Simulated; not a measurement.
# AuAlF5, a composed functional: a self-consistent calculation at fixed positions

Program: an electronic-structure code (development build), plane waves with its own PAW datasets. The cell is a known structure type with other elements put in, at an estimated volume. It was generated, and needn't be a real material.

## Input

Lengths are in Å, energies in eV and positions fractional. Keys for the starting density, mixing and convergence are left out.

```yaml
crystal:
  lattice:
    - [0.0, 0.0, 3.665079]
    - [3.826882, -3.195379, 1.832539]
    - [3.826882, 3.195379, -1.832539]
  atoms:
    - { symbol: Au, position: [0.0, 0.0, 0.0] }
    - { symbol: Al, position: [0.0, 0.5, 0.5] }
    - { symbol: F, position: [0.0, 0.742, 0.742] }
    - { symbol: F, position: [0.0, 0.258, 0.258] }
    - { symbol: F, position: [0.5, 0.5, 0.5] }
    - { symbol: F, position: [0.709, 0.791, 0.209] }
    - { symbol: F, position: [0.291, 0.209, 0.791] }
kpoints:
  mp_grid: { grid: [6, 4, 4], shift: [0.5, 0.0, 0.0] }
magnetization:
  spin_polarized: false
scf:
  occupations: { method: fermi_dirac }
  lower_state_search: "off"
hamiltonian:
  pseudopotentials: { kind: paw }
  xc: { exchange: pbe, correlation: lyp }
basis:
  ecutwfc: 420
```

## Result

- Free energy: -17722.0881 eV per cell, -2531.7269 eV per atom (its zero depends on the PAW datasets)
- Energy extrapolated to zero smearing: -17722.0349 eV per cell
- Valence electrons: 57
- k-points at the start of the run: 30
- Spin: not polarised

Electrons near each atom are the smooth valence density's integral over a sphere (radii in Å: Au 1.40, Al 1.40, F 0.96). The spheres may overlap, only waves up to 11 Å⁻¹ are summed, and the values aren't ionic charges.

| Atom | Electrons |
|---|---|
| Au 1 | 17.85 |
| Al 2 | 3.95 |
| F 3 | 6.78 |
| F 4 | 6.78 |
| F 5 | 6.81 |
| F 6 | 6.74 |
| F 7 | 6.74 |

Long-wave Fourier components of the smooth valence density, as its integral over the cell times exp(-iG·r), in electrons:

| h k l | d, Å | Re | Im |
|---|---|---|---|
| 0 0 1 | 4.905 | 10.3 | 0.00 |
| 0 1 0 | 4.905 | 10.3 | 0.00 |
| 0 1 1 | 3.827 | 20.7 | 0.00 |
| 1 0 -1 | 3.306 | 5.71 | 0.00 |
| 1 1 0 | 3.306 | 5.71 | 0.00 |
| 0 1 -1 | 3.195 | 19.7 | 0.00 |
| 1 1 -1 | 3.179 | 15.3 | 0.00 |
| 1 0 0 | 3.179 | 15.3 | 0.00 |
| 0 0 2 | 2.453 | -3.51 | 0.00 |
| 0 2 0 | 2.453 | -3.51 | 0.00 |
| 1 0 -2 | 2.446 | -7.16 | 0.00 |
| 1 1 1 | 2.446 | -7.16 | 0.00 |
| 1 2 0 | 2.446 | -7.16 | 0.00 |
| 1 -1 -1 | 2.446 | -7.16 | 0.00 |

This state isn't known to be the ground state.
